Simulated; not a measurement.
# NCa2, PBE: a self-consistent calculation at fixed positions

Program: an electronic-structure code (development build), plane waves with its own PAW datasets. The cell is strained, with displaced atoms. It was generated, and needn't be a real material.

## Input

Lengths are in Å, energies in eV and positions fractional. Keys for the starting density, mixing and convergence are left out.

```yaml
crystal:
  lattice:
    - [3.638374, -0.04065, 0.028705]
    - [-1.854391, 3.056465, -0.032614]
    - [-1.78214, 0.996534, 5.864994]
  atoms:
    - { symbol: "N", position: [0.021431, 0.046589, 0.992865] }
    - { symbol: Ca, position: [0.264875, 0.697254, 0.786426] }
    - { symbol: Ca, position: [0.698422, 0.252301, 0.196349] }
kpoints:
  mp_grid: { grid: [6, 6, 3], shift: [0.0, 0.5, 0.0] }
magnetization:
  spin_polarized: false
scf:
  occupations: { method: fermi_dirac }
  lower_state_search: "off"
hamiltonian:
  pseudopotentials: { kind: paw }
  xc: pbe
basis:
  ecutwfc: 420
```

## Result

- Free energy: -4019.6772 eV per cell, -1339.8924 eV per atom (its zero depends on the PAW datasets)
- Energy extrapolated to zero smearing: -4019.6564 eV per cell
- Valence electrons: 25
- k-points at the start of the run: 54
- Spin: not polarised

Electrons near each atom are the smooth valence density's integral over a sphere (radii in Å: N 1.02, Ca 1.40). The spheres may overlap, only waves up to 11 Å⁻¹ are summed, and the values aren't ionic charges.

| Atom | Electrons |
|---|---|
| N 1 | 4.81 |
| Ca 2 | 8.71 |
| Ca 3 | 8.67 |

Long-wave Fourier components of the smooth valence density, as the integral over the cell of the density times exp(-iG·r), in electrons:

| h k l | d, Å | Re | Im |
|---|---|---|---|
| 0 0 1 | 5.885 | 9.39 | 0.47 |
| 1 -1 -1 | 3.092 | 4.83 | 0.33 |
| 1 0 0 | 3.047 | 1.29 | -0.79 |
| 0 1 0 | 2.997 | 1.56 | -1.38 |
| 1 -1 0 | 2.987 | -6.93 | 1.01 |
| 0 0 2 | 2.942 | -5.76 | -0.69 |
| 1 0 -1 | 2.909 | -7.58 | -1.29 |
| 0 1 1 | 2.860 | -7.28 | -3.12 |
| 1 -1 -2 | 2.541 | 12.5 | -1.22 |
| 1 0 1 | 2.540 | 11.5 | 1.14 |
| 0 1 -1 | 2.515 | 11.4 | -0.14 |
| 1 -1 1 | 2.375 | -2.98 | 0.47 |
| 1 0 -2 | 2.316 | -0.56 | -0.60 |
| 0 1 2 | 2.288 | -0.73 | -1.39 |

This state isn't known to be the ground state.
